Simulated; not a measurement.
# Ni2O2In2, RPBE: a self-consistent calculation at fixed positions

Program: an electronic-structure code (development build), plane waves with its own PAW datasets. The cell is a known structure type with other elements put in, at an estimated volume. It was generated, and needn't be a real material.

## Input

Lengths are in Å, energies in eV and positions fractional. Keys for the starting density, mixing and convergence are left out.

```yaml
crystal:
  lattice:
    - [3.46803959, 0.0, 0.0]
    - [0.0, 3.45845997, 0.0]
    - [0.0, 0.0, 7.34802862]
  atoms:
    - { symbol: Ni, position: [0.0, 0.5, 0.07], spin: 2, spin_axis: [0.90631, 0.07335, 0.41619] }
    - { symbol: Ni, position: [0.5, 0.0, 0.93], spin: 2, spin_axis: [0.29525, 0.49169, -0.81919] }
    - { symbol: O, position: [0.0, 0.0, 0.94] }
    - { symbol: O, position: [0.5, 0.5, 0.06] }
    - { symbol: In, position: [0.0, 0.0, 0.3] }
    - { symbol: In, position: [0.5, 0.5, 0.7] }
kpoints:
  mp_grid: { grid: [5, 5, 3], shift: [0.5, 0.5, 0.0] }
magnetization:
  noncollinear: true
  spin_orbit: false
scf:
  occupations: { method: fermi_dirac }
hamiltonian:
  pseudopotentials: { kind: paw }
  xc: rpbe
basis:
  ecutwfc: 420
```

## Result

- Free energy: -24034.6603 eV per cell, -4005.7767 eV per atom (its zero depends on the PAW datasets)
- Energy extrapolated to zero smearing: -24034.5721 eV per cell
- Valence electrons: 74
- k-points at the start of the run: 18
- Spin: spinor wavefunctions, with every site's spin moment under 0.01 μB

Electrons near each atom are the smooth valence density's integral over a sphere (radii in Å: Ni 1.38, O 0.95, In 1.40). The spheres may overlap, only waves up to 11 Å⁻¹ are summed, and the values aren't ionic charges.

| Atom | Electrons |
|---|---|
| Ni 1 | 19.35 |
| Ni 2 | 19.35 |
| O 3 | 5.88 |
| O 4 | 5.88 |
| In 5 | 11.50 |
| In 6 | 11.50 |

Long-wave Fourier components of the smooth valence density, as its integral over the cell times exp(-iG·r), in electrons:

| h k l | d, Å | Re | Im |
|---|---|---|---|
| 0 0 1 | 7.348 | 34.2 | 0.00 |
| 0 0 2 | 3.674 | 11.6 | 0.00 |
| 1 0 1 | 3.136 | 0.00 | -23.5 |
| 1 0 -1 | 3.136 | 0.00 | 23.5 |
| 0 1 1 | 3.129 | 0.00 | 0.45 |
| 0 1 -1 | 3.129 | 0.00 | -0.45 |
| 1 0 2 | 2.522 | 0.00 | -6.38 |
| 1 0 -2 | 2.522 | 0.00 | 6.38 |
| 0 1 2 | 2.518 | 0.00 | 31.9 |
| 0 1 -2 | 2.518 | 0.00 | -31.9 |
| 0 0 3 | 2.449 | 19.0 | 0.00 |
| 1 1 0 | 2.449 | -4.44 | 0.00 |
| 1 -1 0 | 2.449 | -4.44 | 0.00 |
| 1 1 1 | 2.323 | -18.1 | 0.00 |

This state isn't known to be the ground state.
